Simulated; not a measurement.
# Na2In2F4, a composed functional: a self-consistent calculation at fixed positions

Program: an electronic-structure code (development build), plane waves with its own PAW datasets. The cell is a known structure type with other elements put in, at an estimated volume. It was generated, and needn't be a real material.

## Input

Lengths are in Å, energies in eV and positions fractional. Keys for the starting density, mixing and convergence are left out.

```yaml
crystal:
  lattice:
    - [-3.517799, 3.517799, 2.991643]
    - [3.517799, -3.517799, 2.991643]
    - [3.517799, 3.517799, -2.991643]
  atoms:
    - { symbol: Na, position: [0.25, 0.25, 0.0] }
    - { symbol: Na, position: [0.75, 0.75, 0.0] }
    - { symbol: In, position: [0.75, 0.25, 0.5] }
    - { symbol: In, position: [0.25, 0.75, 0.5] }
    - { symbol: F, position: [0.17544, 0.32456, 0.5] }
    - { symbol: F, position: [0.32456, 0.82456, 0.14912] }
    - { symbol: F, position: [0.82456, 0.67544, 0.5] }
    - { symbol: F, position: [0.67544, 0.17544, 0.85088] }
kpoints:
  mp_grid: { grid: [2, 2, 2], shift: [0, 0, 0] }
magnetization:
  spin_polarized: false
scf:
  occupations: { method: fermi_dirac }
hamiltonian:
  pseudopotentials: { kind: paw }
  xc:
    exchange: pbe
    correlation: pbe
    exx: { coeff: 0.335, omega: 0.265 }
basis:
  ecutwfc: 420
```

## Result

The hybrid ran on the mesh above. Its free energy and density were then corrected to a 4×4×4 mesh, by adding the change that a PBE run showed between the two meshes.

- Free energy: -17412.6647 eV per cell, -2176.5831 eV per atom (its zero depends on the PAW datasets)
- Valence electrons: 72
- k-points at the start of the run: 4
- Spin: not polarised

Electrons near each atom are the smooth valence density's integral over a sphere (radii in Å: Na 1.40, In 1.40, F 0.96). The spheres may overlap, only waves up to 11 Å⁻¹ are summed, and the values aren't ionic charges.

| Atom | Electrons |
|---|---|
| Na 1 | 8.09 |
| Na 2 | 8.09 |
| In 3 | 11.43 |
| In 4 | 11.43 |
| F 5 | 6.73 |
| F 6 | 6.73 |
| F 7 | 6.73 |
| F 8 | 6.73 |

Long-wave Fourier components of the smooth valence density, as its integral over the cell times exp(-iG·r), in electrons:

| h k l | d, Å | Re | Im |
|---|---|---|---|
| 0 0 1 | 4.975 | -10.7 | 0.00 |
| 1 -1 0 | 4.975 | -10.7 | 0.00 |
| 1 -1 1 | 3.518 | 16.8 | 0.00 |
| 1 -1 -1 | 3.518 | 16.8 | 0.00 |
| 1 1 -1 | 2.992 | -6.15 | 0.00 |
| 0 1 1 | 2.785 | 15.2 | 0.00 |
| 0 1 -2 | 2.785 | -15.2 | 0.00 |
| 1 0 1 | 2.785 | -15.2 | 0.00 |
| 1 0 -2 | 2.785 | 15.2 | 0.00 |
| 1 -2 0 | 2.785 | -15.2 | 0.00 |
| 1 -2 1 | 2.785 | 15.2 | 0.00 |
| 2 -1 0 | 2.785 | 15.2 | 0.00 |
| 2 -1 -1 | 2.785 | -15.2 | 0.00 |
| 0 2 -1 | 2.564 | -3.50 | 0.00 |

This state isn't known to be the ground state.
